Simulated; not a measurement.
# Ru6Mo2, a composed functional: a self-consistent calculation at fixed positions

Program: an electronic-structure code (development build), plane waves with its own PAW datasets. The cell is a known structure type with other elements put in, then strained and with its atoms displaced. It was generated, and needn't be a real material.

## Input

Lengths are in Å, energies in eV and positions fractional. Keys for the starting density, mixing and convergence are left out.

```yaml
crystal:
  lattice:
    - [5.47366, 0.03785, -0.032273]
    - [-2.704051, 4.661125, 0.042982]
    - [-0.025778, 0.024761, 4.249873]
  atoms:
    - { symbol: Ru, position: [0.842016, 0.678215, 0.238121] }
    - { symbol: Ru, position: [0.164047, 0.827524, 0.74826] }
    - { symbol: Ru, position: [0.334413, 0.168286, 0.240769] }
    - { symbol: Ru, position: [0.172201, 0.335042, 0.752936] }
    - { symbol: Ru, position: [0.835551, 0.173333, 0.251654] }
    - { symbol: Ru, position: [0.661551, 0.825955, 0.750907] }
    - { symbol: Mo, position: [0.324636, 0.66433, 0.252991] }
    - { symbol: Mo, position: [0.672234, 0.343825, 0.741794] }
kpoints:
  mp_grid: { grid: [4, 4, 4], shift: [0.0, 0.5, 0.5] }
magnetization:
  spin_polarized: false
scf:
  occupations: { method: fermi_dirac }
  lower_state_search: "off"
hamiltonian:
  pseudopotentials: { kind: paw }
  xc: { exchange: { b88: 0.22, pbe: 0.78 }, correlation: pbe }
basis:
  ecutwfc: 420
```

## Result

- Free energy: -45212.8917 eV per cell, -5651.6115 eV per atom (its zero depends on the PAW datasets)
- Energy extrapolated to zero smearing: -45212.7619 eV per cell
- Valence electrons: 124
- k-points at the start of the run: 32
- Spin: not polarised

Electrons near each atom are the smooth valence density's integral over a sphere (radii in Å: Ru 1.40, Mo 1.40). The spheres may overlap, only waves up to 11 Å⁻¹ are summed, and the values aren't ionic charges.

| Atom | Electrons |
|---|---|
| Ru 1 | 15.57 |
| Ru 2 | 15.57 |
| Ru 3 | 15.54 |
| Ru 4 | 15.55 |
| Ru 5 | 15.51 |
| Ru 6 | 15.53 |
| Mo 7 | 13.04 |
| Mo 8 | 13.01 |

Long-wave Fourier components of the smooth valence density, as its integral over the cell times exp(-iG·r), in electrons:

| h k l | d, Å | Re | Im |
|---|---|---|---|
| 1 0 0 | 4.754 | 3.03 | -0.84 |
| 1 -1 0 | 4.696 | 2.11 | -0.55 |
| 0 1 0 | 4.679 | 0.50 | 0.99 |
| 0 0 1 | 4.249 | 0.94 | 0.04 |
| 1 -1 -1 | 3.177 | 4.60 | -1.46 |
| 1 0 -1 | 3.175 | -2.67 | 0.90 |
| 0 1 1 | 3.164 | -4.08 | -1.10 |
| 1 0 1 | 3.161 | 3.32 | -1.34 |
| 0 1 -1 | 3.128 | 4.26 | 1.63 |
| 1 -1 1 | 3.126 | -2.19 | 0.05 |
| 2 -1 0 | 2.736 | -3.80 | -0.43 |
| 1 1 0 | 2.727 | -3.69 | 0.73 |
| 1 -2 0 | 2.694 | -3.68 | -0.35 |
| 2 0 0 | 2.377 | -27.7 | 0.32 |

This state isn't known to be the ground state.
